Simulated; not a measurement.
# K8F7N, PBE: a self-consistent calculation at fixed positions

Program: an electronic-structure code (development build), plane waves with its own PAW datasets. The cell is a crystal's, with a point defect. It was generated, and needn't be a real material.

## Input

Lengths are in Å, energies in eV and positions fractional. Keys for the starting density, mixing and convergence are left out.

```yaml
crystal:
  lattice:
    - [0.0, 5.41276164, 5.41276164]
    - [5.41276164, 0.0, 5.41276164]
    - [5.41276164, 5.41276164, 0.0]
  atoms:
    - { symbol: K, position: [0.0, 0.0, 0.0] }
    - { symbol: K, position: [0.0, 0.0, 0.5] }
    - { symbol: K, position: [0.0, 0.5, 0.0] }
    - { symbol: K, position: [0.0, 0.5, 0.5] }
    - { symbol: K, position: [0.5, 0.0, 0.0] }
    - { symbol: K, position: [0.5, 0.0, 0.5] }
    - { symbol: K, position: [0.5, 0.5, 0.0] }
    - { symbol: K, position: [0.5, 0.5, 0.5] }
    - { symbol: F, position: [0.25, 0.25, 0.25] }
    - { symbol: F, position: [0.25, 0.25, 0.75] }
    - { symbol: F, position: [0.25, 0.75, 0.25] }
    - { symbol: F, position: [0.25, 0.75, 0.75] }
    - { symbol: F, position: [0.75, 0.25, 0.25] }
    - { symbol: F, position: [0.75, 0.25, 0.75] }
    - { symbol: F, position: [0.75, 0.75, 0.25] }
    - { symbol: "N", position: [0.75, 0.75, 0.75], spin: 1.0 }
kpoints:
  mp_grid: { grid: [3, 3, 3], shift: [0.0, 0.0, 0.0] }
magnetization:
  spin_polarized: true
scf:
  occupations: { method: fermi_dirac, width: 0.086 }
hamiltonian:
  pseudopotentials: { kind: paw }
  xc: pbe
basis:
  ecutwfc: 420
total_charge: -1
```

## Result

- Free energy: -18354.9775 eV per cell, -1147.1861 eV per atom (its zero depends on the PAW datasets)
- Energy extrapolated to zero smearing: -18354.9540 eV per cell
- Valence electrons: 127
- k-points at the start of the run: 14 (the crystal's symmetry wasn't imposed)
- Spin: collinear
- Total spin moment of the cell: about 1.0 μB

Electrons near each atom are the smooth valence density's integral over a sphere (radii in Å: K 1.40, F 0.96, N 1.02). The spheres may overlap, only waves up to 11 Å⁻¹ are summed, and the values aren't ionic charges. The spin moments are the program's own, from other spheres that don't overlap.

| Atom | Electrons | Spin moment, μB |
|---|---|---|
| K 1 | 7.87 | 0.00 |
| K 2 | 7.90 | 0.01 |
| K 3 | 7.90 | 0.01 |
| K 4 | 7.90 | 0.01 |
| K 5 | 7.90 | 0.01 |
| K 6 | 7.90 | 0.01 |
| K 7 | 7.90 | 0.01 |
| K 8 | 7.87 | 0.00 |
| F 9 | 6.69 | 0.00 |
| F 10 | 6.69 | 0.00 |
| F 11 | 6.69 | 0.00 |
| F 12 | 6.69 | 0.00 |
| F 13 | 6.69 | 0.00 |
| F 14 | 6.69 | 0.00 |
| F 15 | 6.69 | 0.00 |
| N 16 | 4.52 | 0.81 |

Long-wave Fourier components of the smooth valence density, as its integral over the cell times exp(-iG·r), in electrons:

| h k l | d, Å | Re | Im |
|---|---|---|---|
| 0 0 1 | 6.250 | 0.00 | -1.69 |
| 0 1 0 | 6.250 | 0.00 | -1.80 |
| 1 0 0 | 6.250 | 0.00 | -1.80 |
| 1 1 1 | 6.250 | 0.00 | 1.80 |
| 0 1 1 | 5.413 | 1.73 | 0.00 |
| 1 0 1 | 5.413 | 1.73 | 0.00 |
| 1 1 0 | 5.413 | 1.73 | 0.00 |
| 0 1 -1 | 3.827 | -1.88 | 0.00 |
| 1 0 -1 | 3.827 | -1.88 | 0.00 |
| 1 1 2 | 3.827 | -1.88 | 0.00 |
| 1 -1 0 | 3.827 | -2.11 | 0.00 |
| 1 2 1 | 3.827 | -2.11 | 0.00 |
| 2 1 1 | 3.827 | -2.11 | 0.00 |
| 0 1 2 | 3.264 | 0.00 | 1.94 |

This state isn't known to be the ground state.
